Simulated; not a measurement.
# Yb2Pb4, r2SCANh: a self-consistent calculation at fixed positions

Program: an electronic-structure code (development build), plane waves with its own PAW datasets. The cell is a known structure type with other elements put in, then strained and with its atoms displaced. It was generated, and needn't be a real material.

## Input

Lengths are in Å, energies in eV and positions fractional. Keys for the starting density, mixing and convergence are left out.

```yaml
crystal:
  lattice:
    - [-3.533447, 3.512909, 3.22215]
    - [3.378568, -3.487792, 3.010707]
    - [3.53407, 3.488414, -3.192645]
  atoms:
    - { symbol: Yb, position: [0.271006, 0.236421, 0.001637], spin: 1.0 }
    - { symbol: Yb, position: [0.788944, 0.77143, 0.024951], spin: 1.0 }
    - { symbol: Pb, position: [0.622498, 0.111458, 0.850242] }
    - { symbol: Pb, position: [0.138163, 0.325008, 0.498383] }
    - { symbol: Pb, position: [0.328448, 0.784339, 0.169734] }
    - { symbol: Pb, position: [0.830844, 0.661732, 0.519242] }
kpoints:
  mp_grid: { grid: [2, 2, 2], shift: [0, 0, 0] }
magnetization:
  spin_polarized: true
scf:
  occupations: { method: fermi_dirac, width: 0.0757 }
hamiltonian:
  pseudopotentials: { kind: paw }
  xc: r2scanh
basis:
  ecutwfc: 500
```

## Result

The hybrid ran on the mesh above. Its free energy and density were then corrected to a 4×4×4 mesh, by adding the change that an r2SCAN run showed between the two meshes.

- Free energy: -75285.7725 eV per cell, -12547.6287 eV per atom (its zero depends on the PAW datasets)
- Valence electrons: 104
- k-points at the start of the run: 8
- Spin: collinear
- Total spin moment of the cell: about -0.2 μB

Electrons near each atom are the smooth valence density's integral over a sphere (radii in Å: Yb 1.40, Pb 1.40). The spheres may overlap, only waves up to 11 Å⁻¹ are summed, and the values aren't ionic charges. The spin moments are the program's own, from other spheres that don't overlap.

| Atom | Electrons | Spin moment, μB |
|---|---|---|
| Yb 1 | 22.38 | -0.06 |
| Yb 2 | 22.36 | -0.03 |
| Pb 3 | 12.20 | -0.02 |
| Pb 4 | 12.15 | 0.00 |
| Pb 5 | 12.18 | -0.02 |
| Pb 6 | 12.20 | -0.01 |

Long-wave Fourier components of the smooth valence density, as its integral over the cell times exp(-iG·r), in electrons:

| h k l | d, Å | Re | Im |
|---|---|---|---|
| 0 0 1 | 4.918 | 30.6 | -2.93 |
| 1 -1 0 | 4.915 | 28.5 | -2.43 |
| 1 0 -1 | 4.747 | -4.24 | -0.02 |
| 1 0 0 | 4.672 | 1.59 | -1.20 |
| 0 1 -1 | 4.634 | 4.27 | -2.36 |
| 0 1 0 | 4.511 | 4.36 | 2.90 |
| 1 -1 1 | 3.501 | 20.6 | -6.92 |
| 1 -1 -1 | 3.453 | 16.1 | -2.55 |
| 1 1 -1 | 3.113 | -4.76 | 15.3 |
| 2 -1 -1 | 2.829 | -19.3 | -2.47 |
| 2 -1 0 | 2.825 | 23.3 | 1.95 |
| 1 0 -2 | 2.821 | 16.5 | 5.15 |
| 0 1 -2 | 2.809 | -21.8 | -7.55 |
| 1 0 1 | 2.774 | -18.3 | -2.69 |

This state isn't known to be the ground state.
